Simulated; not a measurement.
# Rh2O4, a composed functional: a self-consistent calculation at fixed positions

Program: an electronic-structure code (development build), plane waves with its own PAW datasets. The cell is a known structure type with other elements put in, at an estimated volume. It was generated, and needn't be a real material.

## Input

Lengths are in Å, energies in eV and positions fractional. Keys for the starting density, mixing and convergence are left out.

```yaml
crystal:
  lattice:
    - [4.45148459, 0.0, 0.0]
    - [0.0, 4.45148459, 0.0]
    - [0.0, 0.0, 3.12100965]
  atoms:
    - { symbol: Rh, position: [0.0, 0.0, 0.0] }
    - { symbol: Rh, position: [0.5, 0.5, 0.5] }
    - { symbol: O, position: [0.3077, 0.3077, 0.0] }
    - { symbol: O, position: [0.1923, 0.8077, 0.5] }
    - { symbol: O, position: [0.6923, 0.6923, 0.0] }
    - { symbol: O, position: [0.8077, 0.1923, 0.5] }
kpoints:
  mp_grid: { grid: [4, 4, 6], shift: [0.5, 0.5, 0.0] }
magnetization:
  spin_polarized: false
scf:
  occupations: { method: gaussian, width: 0.0131 }
  lower_state_search: "off"
hamiltonian:
  pseudopotentials: { kind: paw }
  xc: { exchange: r2scan, correlation: pbe }
basis:
  ecutwfc: 500
```

## Result

- Free energy: -15099.5412 eV per cell, -2516.5902 eV per atom (its zero depends on the PAW datasets)
- Energy extrapolated to zero smearing: -15099.5407 eV per cell
- Valence electrons: 58
- k-points at the start of the run: 12
- Spin: not polarised

Electrons near each atom are the smooth valence density's integral over a sphere (radii in Å: Rh 1.40, O 0.95). The spheres may overlap, only waves up to 11 Å⁻¹ are summed, and the values aren't ionic charges.

| Atom | Electrons |
|---|---|
| Rh 1 | 16.98 |
| Rh 2 | 16.98 |
| O 3 | 5.76 |
| O 4 | 5.76 |
| O 5 | 5.76 |
| O 6 | 5.76 |

Long-wave Fourier components of the smooth valence density, as its integral over the cell times exp(-iG·r), in electrons:

| h k l | d, Å | Re | Im |
|---|---|---|---|
| 1 1 0 | 3.148 | 23.9 | 0.00 |
| 1 -1 0 | 3.148 | 23.9 | 0.00 |
| 0 1 1 | 2.555 | 12.6 | 0.00 |
| 0 1 -1 | 2.555 | 12.6 | 0.00 |
| 1 0 1 | 2.555 | 12.6 | 0.00 |
| 1 0 -1 | 2.555 | 12.6 | 0.00 |
| 0 2 0 | 2.226 | 5.28 | 0.00 |
| 2 0 0 | 2.226 | 5.28 | 0.00 |
| 1 1 1 | 2.216 | -11.9 | 0.00 |
| 1 1 -1 | 2.216 | -11.9 | 0.00 |
| 1 -1 1 | 2.216 | 11.9 | 0.00 |
| 1 -1 -1 | 2.216 | 11.9 | 0.00 |
| 1 2 0 | 1.991 | 7.46 | 0.00 |
| 1 -2 0 | 1.991 | -7.46 | 0.00 |

This state isn't known to be the ground state.
